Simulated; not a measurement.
# La4Pd7Ga8, r2SCAN: a self-consistent calculation at fixed positions

Program: an electronic-structure code (development build), plane waves with its own PAW datasets. The cell is a crystal's, with a point defect. It was generated, and needn't be a real material.

## Input

Lengths are in Å, energies in eV and positions fractional. Keys for the starting density, mixing and convergence are left out.

```yaml
crystal:
  lattice:
    - [2.261735, 6.612266, 5.178326]
    - [6.543934, -2.031769, 5.061419]
    - [2.33393, 2.188502, -5.189112]
  atoms:
    - { symbol: La, position: [0.970239, 0.022247, 0.017468] }
    - { symbol: La, position: [0.969243, 0.501358, 0.477535] }
    - { symbol: La, position: [0.524321, 0.249412, 0.716314] }
    - { symbol: La, position: [0.474033, 0.772681, 0.244881] }
    - { symbol: Pd, position: [0.375819, 0.477748, 0.358144], spin: 1.0 }
    - { symbol: Pd, position: [0.370851, 0.922198, 0.835677], spin: 1.0 }
    - { symbol: Pd, position: [0.872305, 0.164294, 0.58055], spin: 1.0 }
    - { symbol: Pd, position: [0.893413, 0.69966, 0.056131], spin: 1.0 }
    - { symbol: Pd, position: [0.13995, 0.317386, 0.97156], spin: 1.0 }
    - { symbol: Pd, position: [0.13977, 0.819276, 0.434752], spin: 1.0 }
    - { symbol: Pd, position: [0.603512, 0.570123, 0.691447], spin: 1.0 }
    - { symbol: Ga, position: [0.171343, 0.098736, 0.490921] }
    - { symbol: Ga, position: [0.188012, 0.593865, 0.0032] }
    - { symbol: Ga, position: [0.679956, 0.392081, 0.300595] }
    - { symbol: Ga, position: [0.664314, 0.849142, 0.762423] }
    - { symbol: Ga, position: [0.324864, 0.148635, 0.186314] }
    - { symbol: Ga, position: [0.297486, 0.675123, 0.675992] }
    - { symbol: Ga, position: [0.84447, 0.380203, 0.958688] }
    - { symbol: Ga, position: [0.82723, 0.887768, 0.439035] }
kpoints:
  mp_grid: { grid: [3, 3, 3], shift: [0.5, 0.5, 0.5] }
magnetization:
  spin_polarized: true
scf:
  occupations: { method: fermi_dirac }
hamiltonian:
  pseudopotentials: { kind: paw }
  xc: r2scan
basis:
  ecutwfc: 500
```

## Result

- Free energy: -104292.5744 eV per cell, -5489.0829 eV per atom (its zero depends on the PAW datasets)
- Energy extrapolated to zero smearing: -104292.3422 eV per cell
- Valence electrons: 274
- k-points at the start of the run: 14
- Spin: collinear, with every site's spin moment under 0.01 μB

Electrons near each atom are the smooth valence density's integral over a sphere (radii in Å: La 1.40, Pd 1.40, Ga 1.40). The spheres may overlap, only waves up to 11 Å⁻¹ are summed, and the values aren't ionic charges.

| Atom | Electrons |
|---|---|
| La 1 | 8.14 |
| La 2 | 8.15 |
| La 3 | 8.11 |
| La 4 | 8.18 |
| Pd 5 | 17.56 |
| Pd 6 | 17.50 |
| Pd 7 | 17.45 |
| Pd 8 | 17.40 |
| Pd 9 | 17.46 |
| Pd 10 | 17.59 |
| Pd 11 | 17.46 |
| Ga 12 | 12.18 |
| Ga 13 | 12.19 |
| Ga 14 | 12.20 |
| Ga 15 | 12.10 |
| Ga 16 | 12.33 |
| Ga 17 | 12.99 |
| Ga 18 | 12.27 |
| Ga 19 | 12.25 |

Long-wave Fourier components of the smooth valence density, as its integral over the cell times exp(-iG·r), in electrons:

| h k l | d, Å | Re | Im |
|---|---|---|---|
| 1 0 0 | 8.070 | 11.8 | -16.0 |
| 0 1 0 | 7.616 | -12.6 | 15.4 |
| 1 1 0 | 6.873 | 16.1 | -18.0 |
| 0 0 1 | 5.819 | -9.82 | 10.6 |
| 0 1 -1 | 5.373 | -4.94 | -14.6 |
| 1 1 -1 | 5.168 | -80.2 | -6.69 |
| 1 0 -1 | 4.781 | 23.1 | 8.39 |
| 1 -1 0 | 4.766 | 9.53 | 2.17 |
| 1 0 1 | 4.661 | -2.57 | -20.7 |
| 2 1 0 | 4.233 | -1.62 | 15.1 |
| 0 1 1 | 4.120 | -24.2 | 5.11 |
| 2 0 0 | 4.035 | -26.4 | 18.6 |
| 1 2 0 | 4.034 | -37.5 | -9.28 |
| 1 -1 1 | 3.998 | -44.9 | -17.9 |

This state isn't known to be the ground state.
